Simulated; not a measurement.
# B2Au, PBE: a self-consistent calculation at fixed positions

Program: an electronic-structure code (development build), plane waves with its own PAW datasets. The cell is strained, with displaced atoms. It was generated, and needn't be a real material.

## Input

Lengths are in Å, energies in eV and positions fractional. Keys for the starting density, mixing and convergence are left out.

```yaml
crystal:
  lattice:
    - [3.091527, 0.004626, -0.030478]
    - [-1.541757, 2.680981, -0.01376]
    - [-0.034166, -0.037538, 3.468451]
  atoms:
    - { symbol: B, position: [0.339166, 0.671055, 0.509824] }
    - { symbol: B, position: [0.656775, 0.322992, 0.495281] }
    - { symbol: Au, position: [0.995583, 0.000617, 0.008646] }
kpoints:
  mp_grid: { grid: [7, 7, 5], shift: [0.5, 0.5, 0.0] }
magnetization:
  spin_polarized: false
scf:
  occupations: { method: fermi_dirac }
  lower_state_search: "off"
hamiltonian:
  pseudopotentials: { kind: paw }
  xc: pbe
basis:
  ecutwfc: 420
```

## Result

- Free energy: -13458.4919 eV per cell, -4486.1640 eV per atom (its zero depends on the PAW datasets)
- Energy extrapolated to zero smearing: -13458.4704 eV per cell
- Valence electrons: 25
- k-points at the start of the run: 123
- Spin: not polarised

Electrons near each atom are the smooth valence density's integral over a sphere (radii in Å: B 1.15, Au 1.40). The spheres may overlap, only waves up to 11 Å⁻¹ are summed, and the values aren't ionic charges.

| Atom | Electrons |
|---|---|
| B 1 | 3.21 |
| B 2 | 3.22 |
| Au 3 | 18.07 |

Long-wave Fourier components of the smooth valence density, as its integral over the cell times exp(-iG·r), in electrons:

| h k l | d, Å | Re | Im |
|---|---|---|---|
| 0 0 1 | 3.467 | 9.60 | -0.65 |
| 0 1 0 | 2.683 | 9.48 | -0.06 |
| 1 0 0 | 2.682 | 9.24 | 0.28 |
| 1 -1 0 | 2.675 | 9.35 | 0.34 |
| 1 0 -1 | 2.150 | 8.62 | 0.68 |
| 0 1 -1 | 2.144 | 8.54 | 0.42 |
| 1 -1 -1 | 2.125 | 8.46 | 0.68 |
| 1 -1 1 | 2.112 | 8.32 | -0.19 |
| 0 1 1 | 2.100 | 8.16 | -0.45 |
| 1 0 1 | 2.093 | 8.36 | -0.21 |
| 0 0 2 | 1.734 | 6.09 | -0.61 |
| 1 1 0 | 1.550 | 4.14 | 0.10 |
| 1 -2 0 | 1.546 | 4.06 | 0.15 |
| 2 -1 0 | 1.546 | 4.14 | 0.24 |

This state isn't known to be the ground state.
